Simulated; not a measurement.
# Rb4Mo2Na2F11, r2SCAN: a self-consistent calculation at fixed positions

Program: an electronic-structure code (development build), plane waves with its own PAW datasets. The cell is a crystal's, with a point defect. It was generated, and needn't be a real material.

## Input

Lengths are in Å, energies in eV and positions fractional. Keys for the starting density, mixing and convergence are left out.

```yaml
crystal:
  lattice:
    - [-4.352017, -0.028441, 4.44747]
    - [4.126828, -0.100371, 4.22228]
    - [-0.071929, 8.852324, -0.128812]
  atoms:
    - { symbol: Rb, position: [0.015268, 0.517976, 0.242501] }
    - { symbol: Rb, position: [0.528035, 0.997613, 0.748097] }
    - { symbol: Rb, position: [0.014526, 0.518668, 0.745232] }
    - { symbol: Rb, position: [0.490921, 0.99816, 0.242311] }
    - { symbol: Mo, position: [0.001339, 0.012075, 0.997831], spin: 2.0 }
    - { symbol: Mo, position: [0.503768, 0.492963, 0.499436], spin: -2.0 }
    - { symbol: Na, position: [0.004473, 0.993051, 0.508058] }
    - { symbol: Na, position: [0.510787, 0.497367, 0.002838] }
    - { symbol: F, position: [0.253156, 0.723517, 0.495239] }
    - { symbol: F, position: [0.747208, 0.224511, 0.998161] }
    - { symbol: F, position: [0.511343, 0.493621, 0.724012] }
    - { symbol: F, position: [0.242602, 0.764291, 0.012381] }
    - { symbol: F, position: [0.730913, 0.258445, 0.4943] }
    - { symbol: F, position: [0.014246, 0.99501, 0.751342] }
    - { symbol: F, position: [0.494755, 0.4825, 0.251876] }
    - { symbol: F, position: [0.230103, 0.236941, 0.989283] }
    - { symbol: F, position: [0.725694, 0.732314, 0.496593] }
    - { symbol: F, position: [0.268342, 0.256926, 0.49653] }
    - { symbol: F, position: [0.762107, 0.745556, 0.011351] }
kpoints:
  mp_grid: { grid: [3, 3, 2], shift: [0.5, 0.0, 0.5] }
magnetization:
  spin_polarized: true
scf:
  occupations: { method: fermi_dirac }
hamiltonian:
  pseudopotentials: { kind: paw }
  xc: r2scan
basis:
  ecutwfc: 500
```

## Result

- Free energy: -34952.2053 eV per cell, -1839.5898 eV per atom (its zero depends on the PAW datasets)
- Energy extrapolated to zero smearing: -34952.2052 eV per cell
- Valence electrons: 159
- k-points at the start of the run: 9
- Spin: collinear
- Total spin moment of the cell: about 1.0 μB

Electrons near each atom are the smooth valence density's integral over a sphere (radii in Å: Rb 1.40, Mo 1.40, Na 1.40, F 0.96). The spheres may overlap, only waves up to 11 Å⁻¹ are summed, and the values aren't ionic charges. The spin moments are the program's own, from other spheres that don't overlap.

| Atom | Electrons | Spin moment, μB |
|---|---|---|
| Rb 1 | 7.46 | 0.02 |
| Rb 2 | 7.46 | 0.00 |
| Rb 3 | 7.46 | 0.00 |
| Rb 4 | 7.46 | 0.01 |
| Mo 5 | 12.67 | 1.77 |
| Mo 6 | 12.93 | -1.56 |
| Na 7 | 8.44 | 0.00 |
| Na 8 | 8.50 | 0.00 |
| F 9 | 6.76 | -0.04 |
| F 10 | 6.77 | 0.06 |
| F 11 | 6.76 | -0.05 |
| F 12 | 6.75 | 0.05 |
| F 13 | 6.78 | -0.06 |
| F 14 | 6.74 | 0.07 |
| F 15 | 6.73 | -0.03 |
| F 16 | 6.77 | 0.06 |
| F 17 | 6.77 | -0.05 |
| F 18 | 6.75 | -0.04 |
| F 19 | 6.73 | 0.03 |

Long-wave Fourier components of the smooth valence density, as its integral over the cell times exp(-iG·r), in electrons:

| h k l | d, Å | Re | Im |
|---|---|---|---|
| 0 0 1 | 8.848 | -0.64 | 5.94 |
| 1 0 0 | 6.221 | -7.77 | -0.40 |
| 0 1 0 | 5.900 | -6.95 | -0.17 |
| 1 0 -1 | 5.110 | 12.8 | -7.07 |
| 1 0 1 | 5.069 | 10.2 | 8.00 |
| 0 1 -1 | 4.985 | 11.1 | -7.94 |
| 0 1 1 | 4.836 | 12.2 | 6.84 |
| 0 0 2 | 4.424 | 43.4 | -3.83 |
| 1 1 0 | 4.329 | 31.0 | 2.96 |
| 1 -1 0 | 4.235 | 30.7 | -2.97 |
| 1 1 -1 | 3.936 | -1.65 | -8.26 |
| 1 -1 1 | 3.846 | -1.69 | 7.90 |
| 1 1 1 | 3.843 | -1.11 | 3.61 |
| 1 -1 -1 | 3.793 | -0.89 | -5.81 |

This state isn't known to be the ground state.
